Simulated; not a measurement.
# LaSi2Co2, r2SCAN with spin-orbit coupling: a self-consistent calculation at fixed positions

Program: an electronic-structure code (development build), plane waves with its own PAW datasets. The cell is strained, with displaced atoms. It was generated, and needn't be a real material.

## Input

Lengths are in Å, energies in eV and positions fractional. Keys for the starting density, mixing and convergence are left out.

```yaml
crystal:
  lattice:
    - [0.025718, 4.061775, 0.071009]
    - [3.865982, 0.025718, -0.053737]
    - [2.013255, 1.954677, -4.930993]
  atoms:
    - { symbol: La, position: [0.034403, 0.906115, 0.033931] }
    - { symbol: Si, position: [0.422383, 0.380455, 0.244702] }
    - { symbol: Si, position: [0.652167, 0.617714, 0.709934] }
    - { symbol: Co, position: [0.679471, 0.222682, 0.49786] }
    - { symbol: Co, position: [0.217995, 0.703071, 0.518833] }
kpoints:
  mp_grid: { grid: [5, 5, 4], shift: [0.5, 0.5, 0.0] }
magnetization:
  noncollinear: true
  spin_orbit: true
scf:
  occupations: { method: fermi_dirac, width: 0.012 }
hamiltonian:
  pseudopotentials: { kind: paw_fr }
  xc: r2scan
basis:
  ecutwfc: 500
```

## Result

- Free energy: -17790.1088 eV per cell, -3558.0218 eV per atom (its zero depends on the PAW datasets)
- Energy extrapolated to zero smearing: -17790.1075 eV per cell
- Valence electrons: 53
- k-points at the start of the run: 51
- Spin: spinor wavefunctions, with every site's spin moment under 0.01 μB

Electrons near each atom are the smooth valence density's integral over a sphere (radii in Å: La 1.40, Si 1.40, Co 1.39). The spheres may overlap, only waves up to 11 Å⁻¹ are summed, and the values aren't ionic charges.

| Atom | Electrons |
|---|---|
| La 1 | 8.37 |
| Si 2 | 4.16 |
| Si 3 | 3.98 |
| Co 4 | 17.36 |
| Co 5 | 17.12 |

Long-wave Fourier components of the smooth valence density, as the integral over the cell of the density times exp(-iG·r), in electrons:

| h k l | d, Å | Re | Im |
|---|---|---|---|
| 0 0 1 | 4.936 | -23.5 | -0.06 |
| 1 0 0 | 3.803 | -0.40 | -1.66 |
| 1 0 1 | 3.708 | 7.99 | -0.75 |
| 0 1 1 | 3.633 | 2.86 | 1.72 |
| 0 1 0 | 3.565 | 0.25 | 2.53 |
| 1 1 1 | 2.818 | -16.0 | -11.4 |
| 1 -1 0 | 2.780 | -19.7 | -5.04 |
| 1 0 -1 | 2.602 | 5.14 | 0.03 |
| 0 1 2 | 2.541 | 5.45 | 0.97 |
| 1 0 2 | 2.513 | -2.38 | -2.90 |
| 0 1 -1 | 2.472 | 5.40 | 2.61 |
| 1 -1 -1 | 2.470 | 24.3 | 1.76 |
| 0 0 2 | 2.468 | 23.5 | -3.71 |
| 1 1 0 | 2.452 | 21.6 | 12.8 |

A later search on this cell and these settings reached a lower state, so the state above isn't the ground state.
